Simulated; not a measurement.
# BaP2O8Hf, r2SCAN: a self-consistent calculation at fixed positions

Program: an electronic-structure code (development build), plane waves with its own PAW datasets. The cell is a known structure type with other elements put in, at an estimated volume. It was generated, and needn't be a real material.

## Input

Lengths are in Å, energies in eV and positions fractional. Keys for the starting density, mixing and convergence are left out.

```yaml
crystal:
  lattice:
    - [5.284545, 0.0, 0.0]
    - [-2.642272, 4.576551, 0.0]
    - [0.0, 0.0, 7.921497]
  atoms:
    - { symbol: Ba, position: [0.0, 0.0, 0.0] }
    - { symbol: P, position: [0.3333, 0.6667, 0.732] }
    - { symbol: P, position: [0.6667, 0.3333, 0.268] }
    - { symbol: O, position: [0.3333, 0.6667, 0.9298] }
    - { symbol: O, position: [0.6667, 0.3333, 0.0702] }
    - { symbol: Hf, position: [0.0, 0.0, 0.5] }
    - { symbol: O, position: [0.1745, 0.349, 0.6655] }
    - { symbol: O, position: [0.651, 0.8255, 0.6655] }
    - { symbol: O, position: [0.1745, 0.8255, 0.6655] }
    - { symbol: O, position: [0.349, 0.1745, 0.3345] }
    - { symbol: O, position: [0.8255, 0.651, 0.3345] }
    - { symbol: O, position: [0.8255, 0.1745, 0.3345] }
kpoints:
  mp_grid: { grid: [4, 4, 3], shift: [0.0, 0.0, 0.5] }
magnetization:
  spin_polarized: false
scf:
  occupations: { method: fermi_dirac, width: 0.1233 }
  lower_state_search: "off"
hamiltonian:
  pseudopotentials: { kind: paw }
  xc: r2scan
basis:
  ecutwfc: 500
```

## Result

- Free energy: -27780.5797 eV per cell, -2315.0483 eV per atom (its zero depends on the PAW datasets)
- Energy extrapolated to zero smearing: -27780.5797 eV per cell
- Valence electrons: 94
- k-points at the start of the run: 17
- Spin: not polarised

Electrons near each atom are the smooth valence density's integral over a sphere (radii in Å: Ba 1.40, P 1.39, O 0.95, Hf 1.40). The spheres may overlap, only waves up to 11 Å⁻¹ are summed, and the values aren't ionic charges.

| Atom | Electrons |
|---|---|
| Ba 1 | 7.24 |
| P 2 | 9.47 |
| P 3 | 9.47 |
| O 4 | 5.84 |
| O 5 | 5.84 |
| Hf 6 | 24.24 |
| O 7 | 5.97 |
| O 8 | 5.97 |
| O 9 | 5.97 |
| O 10 | 5.97 |
| O 11 | 5.97 |
| O 12 | 5.97 |

Long-wave Fourier components of the smooth valence density, as the integral over the cell of the density times exp(-iG·r), in electrons:

| h k l | d, Å | Re | Im |
|---|---|---|---|
| 0 0 1 | 7.921 | -23.8 | 0.00 |
| 0 1 0 | 4.577 | 22.2 | 0.00 |
| 1 0 0 | 4.577 | 22.2 | 0.00 |
| 1 -1 0 | 4.577 | 22.2 | 0.00 |
| 0 1 1 | 3.963 | -37.7 | 0.00 |
| 0 1 -1 | 3.963 | -4.49 | 0.00 |
| 1 0 1 | 3.963 | -4.49 | 0.00 |
| 1 0 -1 | 3.963 | -37.7 | 0.00 |
| 1 -1 1 | 3.963 | -37.7 | 0.00 |
| 1 -1 -1 | 3.963 | -4.49 | 0.00 |
| 0 0 2 | 3.961 | 11.9 | 0.00 |
| 0 1 2 | 2.995 | 19.7 | 0.00 |
| 0 1 -2 | 2.995 | 15.6 | 0.00 |
| 1 0 2 | 2.995 | 15.6 | 0.00 |

This state isn't known to be the ground state.
